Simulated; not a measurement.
# YAg, PBE: a self-consistent calculation at fixed positions

Program: an electronic-structure code (development build), plane waves with its own PAW datasets. The cell is a crystal's, with a point defect. It was generated, and needn't be a real material.

## Input

Lengths are in Å, energies in eV and positions fractional. Keys for the starting density, mixing and convergence are left out.

```yaml
crystal:
  lattice:
    - [3.616053, -0.019371, -0.040313]
    - [-0.019371, 3.538112, -0.035668]
    - [-0.040313, -0.035668, 3.574568]
  atoms:
    - { symbol: "Y", position: [0.009526, 0.990658, 0.015262] }
    - { symbol: Ag, position: [0.486928, 0.481622, 0.500406] }
kpoints:
  mp_grid: { grid: [5, 5, 5], shift: [0.5, 0.5, 0.5] }
magnetization:
  spin_polarized: false
scf:
  occupations: { method: cold, width: 0.1993 }
  lower_state_search: "off"
hamiltonian:
  pseudopotentials: { kind: paw }
  xc: pbe
basis:
  ecutwfc: 420
```

## Result

- Free energy: -11439.8028 eV per cell, -5719.9014 eV per atom (its zero depends on the PAW datasets)
- Energy extrapolated to zero smearing: -11439.8023 eV per cell
- Valence electrons: 30
- k-points at the start of the run: 63
- Spin: not polarised

Electrons near each atom are the smooth valence density's integral over a sphere (radii in Å: Y 1.40, Ag 1.40). The spheres may overlap, only waves up to 11 Å⁻¹ are summed, and the values aren't ionic charges.

| Atom | Electrons |
|---|---|
| Y 1 | 8.88 |
| Ag 2 | 18.17 |

Long-wave Fourier components of the smooth valence density, as the integral over the cell of the density times exp(-iG·r), in electrons:

| h k l | d, Å | Re | Im |
|---|---|---|---|
| 1 0 0 | 3.615 | -7.87 | -1.56 |
| 0 0 1 | 3.573 | -7.92 | -0.57 |
| 0 1 0 | 3.537 | -7.79 | -1.26 |
| 1 0 -1 | 2.571 | 15.3 | 1.09 |
| 1 -1 0 | 2.543 | 15.1 | -0.86 |
| 0 1 -1 | 2.540 | 15.0 | 1.94 |
| 1 1 0 | 2.514 | 14.8 | 2.13 |
| 1 0 1 | 2.513 | 14.9 | 0.22 |
| 0 1 1 | 2.489 | 14.8 | 1.06 |
| 1 1 -1 | 2.086 | -5.42 | -1.44 |
| 1 -1 -1 | 2.073 | -5.54 | 0.20 |
| 1 -1 1 | 2.070 | -5.60 | -0.35 |
| 1 1 1 | 2.028 | -5.27 | -1.92 |
| 2 0 0 | 1.808 | 9.27 | 0.91 |

This state isn't known to be the ground state.
